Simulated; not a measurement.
# InB2Si6Mg, r2SCAN: a self-consistent calculation at fixed positions

Program: an electronic-structure code (development build), plane waves with its own PAW datasets. The cell is a known structure type with other elements put in, at an estimated volume. It was generated, and needn't be a real material.

## Input

Lengths are in Å, energies in eV and positions fractional. Keys for the starting density, mixing and convergence are left out.

```yaml
crystal:
  lattice:
    - [2.652266, 4.593857, 0.0]
    - [-2.652266, 4.593857, 0.0]
    - [-2.652266, 1.531282, 5.608435]
  atoms:
    - { symbol: In, position: [0.5, 0.0, 0.5] }
    - { symbol: B, position: [0.27, 0.46, 0.81] }
    - { symbol: B, position: [0.73, 0.54, 0.19] }
    - { symbol: Si, position: [0.524, 0.243, 0.735] }
    - { symbol: Si, position: [0.233, 0.789, 0.735] }
    - { symbol: Si, position: [0.978, 0.498, 0.735] }
    - { symbol: Si, position: [0.476, 0.757, 0.265] }
    - { symbol: Si, position: [0.767, 0.211, 0.265] }
    - { symbol: Si, position: [0.022, 0.502, 0.265] }
    - { symbol: Mg, position: [0.0, 0.0, 0.0] }
kpoints:
  mp_grid: { grid: [4, 5, 3], shift: [0.0, 0.0, 0.0] }
magnetization:
  spin_polarized: false
scf:
  occupations: { method: tetrahedron }
  lower_state_search: "off"
hamiltonian:
  pseudopotentials: { kind: paw }
  xc: r2scan
basis:
  ecutwfc: 500
```

## Result

- Free energy: -11657.9199 eV per cell, -1165.7920 eV per atom (its zero depends on the PAW datasets)
- Valence electrons: 53
- k-points at the start of the run: 31
- Spin: not polarised

Electrons near each atom are the smooth valence density's integral over a sphere (radii in Å: In 1.40, B 1.15, Si 1.40, Mg 1.40). The spheres may overlap, only waves up to 11 Å⁻¹ are summed, and the values aren't ionic charges.

| Atom | Electrons |
|---|---|
| In 1 | 12.37 |
| B 2 | 4.54 |
| B 3 | 4.54 |
| Si 4 | 4.27 |
| Si 5 | 4.27 |
| Si 6 | 4.27 |
| Si 7 | 4.27 |
| Si 8 | 4.27 |
| Si 9 | 4.27 |
| Mg 10 | 9.77 |

Long-wave Fourier components of the smooth valence density, as its integral over the cell times exp(-iG·r), in electrons:

| h k l | d, Å | Re | Im |
|---|---|---|---|
| 0 0 1 | 5.608 | -1.72 | 0.00 |
| 1 1 0 | 4.432 | -1.57 | 0.00 |
| 0 1 1 | 4.432 | -1.57 | 0.00 |
| 1 0 0 | 4.432 | -1.56 | 0.00 |
| 0 1 0 | 4.032 | 10.4 | 0.00 |
| 1 0 -1 | 4.032 | 10.4 | 0.00 |
| 1 1 1 | 4.032 | 10.4 | 0.00 |
| 1 1 -1 | 3.102 | 19.9 | 0.00 |
| 0 1 2 | 3.102 | 19.9 | 0.00 |
| 1 0 1 | 3.102 | 19.9 | 0.00 |
| 0 0 2 | 2.804 | 6.45 | 0.00 |
| 0 1 -1 | 2.715 | -1.84 | 0.00 |
| 1 0 -2 | 2.715 | -1.82 | 0.00 |
| 1 1 2 | 2.715 | -1.83 | 0.00 |

This state isn't known to be the ground state.
